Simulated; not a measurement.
# CNH2, a composed functional: a self-consistent calculation at fixed positions

Program: an electronic-structure code (development build), plane waves with its own PAW datasets. The system is an isolated atom, molecule or cluster in a periodic box.

## Input

Lengths are in Å, energies in eV and positions fractional. Keys for the starting density, mixing and convergence are left out.

```yaml
crystal:
  lattice:
    - [10.556401, 0.0, 0.0]
    - [0.0, 9.8486, 0.0]
    - [0.0, 0.0, 10.104883]
  atoms:
    - { symbol: C, position: [0.523633589, 0.492230019, 0.493082879] }
    - { symbol: "N", position: [0.584882097, 0.571326883, 0.57120621], spin: 1.0 }
    - { symbol: H, position: [0.569639386, 0.428673117, 0.42879379] }
    - { symbol: H, position: [0.415117903, 0.495346675, 0.500410849] }
kpoints:
  mp_grid: { grid: [1, 1, 1], shift: [0.0, 0.0, 0.0] }
magnetization:
  spin_polarized: true
scf:
  occupations: { method: fermi_dirac }
hamiltonian:
  pseudopotentials: { kind: paw }
  xc:
    exchange: { pbe: { weight: 1.0, kappa: 1.28, mu: 0.2585 } }
    correlation: lda
basis:
  ecutwfc: 420
```

## Result

- Free energy: -685.8561 eV per cell, -171.4640 eV per atom (its zero depends on the PAW datasets)
- Energy extrapolated to zero smearing: -685.8561 eV per cell
- Valence electrons: 11
- k-points at the start of the run: 1
- Spin: collinear
- Total spin moment of the cell: about 1.0 μB

Electrons near each atom are the smooth valence density's integral over a sphere (radii in Å: C 1.06, N 1.02, H 0.66). The spheres may overlap, only waves up to 11 Å⁻¹ are summed, and the values aren't ionic charges. The spin moments are the program's own, from other spheres that don't overlap.

| Atom | Electrons | Spin moment, μB |
|---|---|---|
| C 1 | 4.75 | -0.02 |
| N 2 | 4.90 | 0.40 |
| H 3 | 0.95 | 0.03 |
| H 4 | 0.80 | 0.04 |

Long-wave Fourier components of the smooth valence density, as its integral over the cell times exp(-iG·r), in electrons:

| h k l | d, Å | Re | Im |
|---|---|---|---|
| 1 0 0 | 10.556 | -9.61 | 3.06 |
| 0 0 1 | 10.105 | -9.91 | 1.66 |
| 0 1 0 | 9.849 | -9.88 | 1.61 |
| 1 0 1 | 7.300 | 7.76 | -3.95 |
| 1 0 -1 | 7.300 | 9.61 | -1.31 |
| 1 1 0 | 7.201 | 7.73 | -3.91 |
| 1 -1 0 | 7.201 | 9.60 | -1.34 |
| 0 1 1 | 7.053 | 7.86 | -2.76 |
| 0 1 -1 | 7.053 | 10.0 | 0.04 |
| 1 1 1 | 5.864 | -5.38 | 3.93 |
| 1 1 -1 | 5.864 | -8.75 | 2.75 |
| 1 -1 1 | 5.864 | -8.77 | 2.82 |
| 1 -1 -1 | 5.864 | -8.55 | -0.45 |
| 2 0 0 | 5.278 | 6.20 | -4.80 |

This state isn't known to be the ground state.
